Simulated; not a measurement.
# Ba4Ge9Si, PBE: a self-consistent calculation at fixed positions

Program: an electronic-structure code (development build), plane waves with its own PAW datasets. The cell is a crystal's, with a point defect. It was generated, and needn't be a real material.

## Input

Lengths are in Å, energies in eV and positions fractional. Keys for the starting density, mixing and convergence are left out.

```yaml
crystal:
  lattice:
    - [6.407514, -0.001887, -0.002328]
    - [-0.001913, 6.479096, 0.003624]
    - [-2.757141, 0.005238, 7.916952]
  atoms:
    - { symbol: Ba, position: [0.300679, 0.27226, 0.078465] }
    - { symbol: Ba, position: [0.713638, 0.738754, 0.927631] }
    - { symbol: Ba, position: [0.238466, 0.278038, 0.528337] }
    - { symbol: Ba, position: [0.795351, 0.782359, 0.435248] }
    - { symbol: Ge, position: [0.819734, 0.231043, 0.724286] }
    - { symbol: Ge, position: [0.206659, 0.746915, 0.288071] }
    - { symbol: Ge, position: [0.612272, 0.270629, 0.425757] }
    - { symbol: Ge, position: [0.402349, 0.71874, 0.588003] }
    - { symbol: Ge, position: [0.031206, 0.463701, 0.241189] }
    - { symbol: Si, position: [0.993837, 0.013872, 0.788819] }
    - { symbol: Ge, position: [0.977123, 0.54651, 0.772065] }
    - { symbol: Ge, position: [0.02302, 0.049435, 0.241291] }
    - { symbol: Ge, position: [0.610126, 0.226151, 0.852844] }
    - { symbol: Ge, position: [0.441056, 0.762356, 0.158662] }
kpoints:
  mp_grid: { grid: [3, 3, 3], shift: [0.5, 0.0, 0.5] }
magnetization:
  spin_polarized: false
scf:
  occupations: { method: fermi_dirac }
  lower_state_search: "off"
hamiltonian:
  pseudopotentials: { kind: paw }
  xc: pbe
basis:
  ecutwfc: 420
```

## Result

- Free energy: -63075.2106 eV per cell, -4505.3722 eV per atom (its zero depends on the PAW datasets)
- Energy extrapolated to zero smearing: -63075.0599 eV per cell
- Valence electrons: 170
- k-points at the start of the run: 14
- Spin: not polarised

Electrons near each atom are the smooth valence density's integral over a sphere (radii in Å: Ba 1.40, Ge 1.40, Si 1.40). The spheres may overlap, only waves up to 11 Å⁻¹ are summed, and the values aren't ionic charges.

| Atom | Electrons |
|---|---|
| Ba 1 | 7.54 |
| Ba 2 | 7.55 |
| Ba 3 | 7.68 |
| Ba 4 | 7.59 |
| Ge 5 | 14.41 |
| Ge 6 | 13.85 |
| Ge 7 | 12.89 |
| Ge 8 | 12.87 |
| Ge 9 | 13.36 |
| Si 10 | 4.21 |
| Ge 11 | 13.00 |
| Ge 12 | 13.13 |
| Ge 13 | 13.30 |
| Ge 14 | 13.18 |

Long-wave Fourier components of the smooth valence density, as its integral over the cell times exp(-iG·r), in electrons:

| h k l | d, Å | Re | Im |
|---|---|---|---|
| 0 0 1 | 7.916 | -10.0 | -11.4 |
| 0 1 0 | 6.479 | -10.8 | -3.29 |
| 1 0 0 | 6.050 | 6.26 | 1.21 |
| 1 0 -1 | 5.819 | 35.2 | 10.2 |
| 0 1 1 | 5.016 | 22.0 | -7.61 |
| 0 1 -1 | 5.011 | -16.9 | 7.07 |
| 1 -1 0 | 4.422 | -29.8 | 9.79 |
| 1 1 0 | 4.422 | 16.0 | -1.32 |
| 1 -1 -1 | 4.332 | -1.77 | 10.7 |
| 1 1 -1 | 4.327 | -7.07 | 1.44 |
| 1 0 1 | 4.188 | -28.5 | -3.86 |
| 1 0 -2 | 3.963 | -15.6 | -3.23 |
| 0 0 2 | 3.958 | -36.4 | 4.36 |
| 1 1 1 | 3.518 | -19.7 | -6.74 |

This state isn't known to be the ground state.
